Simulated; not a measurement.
# Se3ZnSm2, PBE: a self-consistent calculation at fixed positions

Program: an electronic-structure code (development build), plane waves with its own PAW datasets. The cell is a crystal's, with a point defect. It was generated, and needn't be a real material.

## Input

Lengths are in Å, energies in eV and positions fractional. Keys for the starting density, mixing and convergence are left out.

```yaml
crystal:
  lattice:
    - [4.106803, 0.039016, 0.040911]
    - [-2.019612, 3.583351, -0.016698]
    - [-1.910869, 1.195369, 13.305285]
  atoms:
    - { symbol: Se, position: [0.369209, 0.556691, 0.373516] }
    - { symbol: Se, position: [0.931087, 0.082934, 0.625583] }
    - { symbol: Se, position: [0.045102, 0.931652, 0.104243] }
    - { symbol: Zn, position: [0.453034, 0.587815, 0.164807] }
    - { symbol: Sm, position: [0.072904, 0.790799, 0.50784] }
    - { symbol: Sm, position: [0.98437, 0.143274, 0.812419] }
kpoints:
  mp_grid: { grid: [5, 5, 2], shift: [0.0, 0.0, 0.0] }
magnetization:
  spin_polarized: false
scf:
  occupations: { method: fermi_dirac, width: 0.0296 }
  lower_state_search: "off"
hamiltonian:
  pseudopotentials: { kind: paw }
  xc: pbe
basis:
  ecutwfc: 420
```

## Result

- Free energy: -36210.1661 eV per cell, -6035.0277 eV per atom (its zero depends on the PAW datasets)
- Energy extrapolated to zero smearing: -36210.0767 eV per cell
- Valence electrons: 92
- k-points at the start of the run: 26
- Spin: not polarised

Electrons near each atom are the smooth valence density's integral over a sphere (radii in Å: Se 1.40, Zn 1.40, Sm 1.40). The spheres may overlap, only waves up to 11 Å⁻¹ are summed, and the values aren't ionic charges.

| Atom | Electrons |
|---|---|
| Se 1 | 14.96 |
| Se 2 | 15.39 |
| Se 3 | 15.02 |
| Zn 4 | 11.11 |
| Sm 5 | 13.83 |
| Sm 6 | 13.72 |

Long-wave Fourier components of the smooth valence density, as its integral over the cell times exp(-iG·r), in electrons:

| h k l | d, Å | Re | Im |
|---|---|---|---|
| 0 0 1 | 13.322 | -13.1 | -4.82 |
| 0 0 2 | 6.661 | 2.06 | -15.5 |
| 0 0 3 | 4.441 | -17.8 | -15.4 |
| 1 0 0 | 3.588 | 24.8 | -13.3 |
| 0 1 0 | 3.587 | 11.3 | 9.89 |
| 0 1 1 | 3.546 | 26.2 | 16.4 |
| 1 0 -1 | 3.528 | 12.4 | -20.3 |
| 1 -1 -1 | 3.520 | 11.4 | -0.45 |
| 1 -1 0 | 3.494 | 29.9 | 18.4 |
| 1 0 1 | 3.404 | -16.9 | 26.4 |
| 0 1 -1 | 3.387 | -15.6 | -25.5 |
| 0 0 4 | 3.331 | -28.6 | -10.1 |
| 1 -1 -2 | 3.319 | 3.14 | -8.10 |
| 0 1 2 | 3.287 | 9.58 | -7.21 |

A later search on this cell and these settings reached a state 1.8 meV per atom lower, so the state above isn't the ground state.
